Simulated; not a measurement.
# Br2Tl6, PBE: a self-consistent calculation at fixed positions

Program: an electronic-structure code (development build), plane waves with its own PAW datasets. The cell is a known structure type with other elements put in, then strained and with its atoms displaced. It was generated, and needn't be a real material.

## Input

Lengths are in Å, energies in eV and positions fractional. Keys for the starting density, mixing and convergence are left out.

```yaml
crystal:
  lattice:
    - [3.134489, 4.982147, 0.147592]
    - [3.300911, -5.086185, 0.008391]
    - [4.210595, -0.156088, -6.1851]
  atoms:
    - { symbol: Br, position: [0.096516, 0.848129, 0.997222] }
    - { symbol: Br, position: [0.850147, 0.142196, 0.991221] }
    - { symbol: Tl, position: [0.680089, 0.327673, 0.772497] }
    - { symbol: Tl, position: [0.645241, 0.300221, 0.23891] }
    - { symbol: Tl, position: [0.337473, 0.648613, 0.226749] }
    - { symbol: Tl, position: [0.314914, 0.641613, 0.828322] }
    - { symbol: Tl, position: [0.968697, 0.952278, 0.719523] }
    - { symbol: Tl, position: [0.030963, 0.020426, 0.239358] }
kpoints:
  mp_grid: { grid: [4, 4, 3], shift: [0.0, 0.5, 0.5] }
magnetization:
  spin_polarized: false
scf:
  occupations: { method: fermi_dirac }
  lower_state_search: "off"
hamiltonian:
  pseudopotentials: { kind: paw }
  xc: pbe
basis:
  ecutwfc: 420
```

## Result

- Free energy: -74222.0532 eV per cell, -9277.7567 eV per atom (its zero depends on the PAW datasets)
- Energy extrapolated to zero smearing: -74221.9924 eV per cell
- Valence electrons: 92
- k-points at the start of the run: 24
- Spin: not polarised

Electrons near each atom are the smooth valence density's integral over a sphere (radii in Å: Br 1.40, Tl 1.40). The spheres may overlap, only waves up to 11 Å⁻¹ are summed, and the values aren't ionic charges.

| Atom | Electrons |
|---|---|
| Br 1 | 6.72 |
| Br 2 | 6.75 |
| Tl 3 | 11.47 |
| Tl 4 | 11.38 |
| Tl 5 | 11.35 |
| Tl 6 | 11.47 |
| Tl 7 | 11.49 |
| Tl 8 | 11.59 |

Long-wave Fourier components of the smooth valence density, as its integral over the cell times exp(-iG·r), in electrons:

| h k l | d, Å | Re | Im |
|---|---|---|---|
| 0 0 1 | 6.283 | 18.9 | -1.03 |
| 0 1 1 | 5.258 | -3.73 | 0.98 |
| 1 0 1 | 5.075 | -3.44 | 0.51 |
| 1 -1 0 | 5.031 | -1.28 | 0.03 |
| 0 1 0 | 4.786 | 5.25 | -0.65 |
| 1 0 0 | 4.740 | 6.80 | 0.42 |
| 1 -1 -1 | 3.983 | -6.65 | 4.23 |
| 1 -1 1 | 3.873 | -4.43 | 2.47 |
| 0 1 2 | 3.550 | 1.33 | -3.42 |
| 1 0 2 | 3.454 | 6.89 | -6.96 |
| 1 1 1 | 3.189 | 7.13 | 0.54 |
| 1 0 -1 | 3.149 | 4.72 | -4.95 |
| 0 0 2 | 3.142 | -32.7 | 1.72 |
| 0 1 -1 | 3.134 | 2.11 | 2.89 |

This state isn't known to be the ground state.
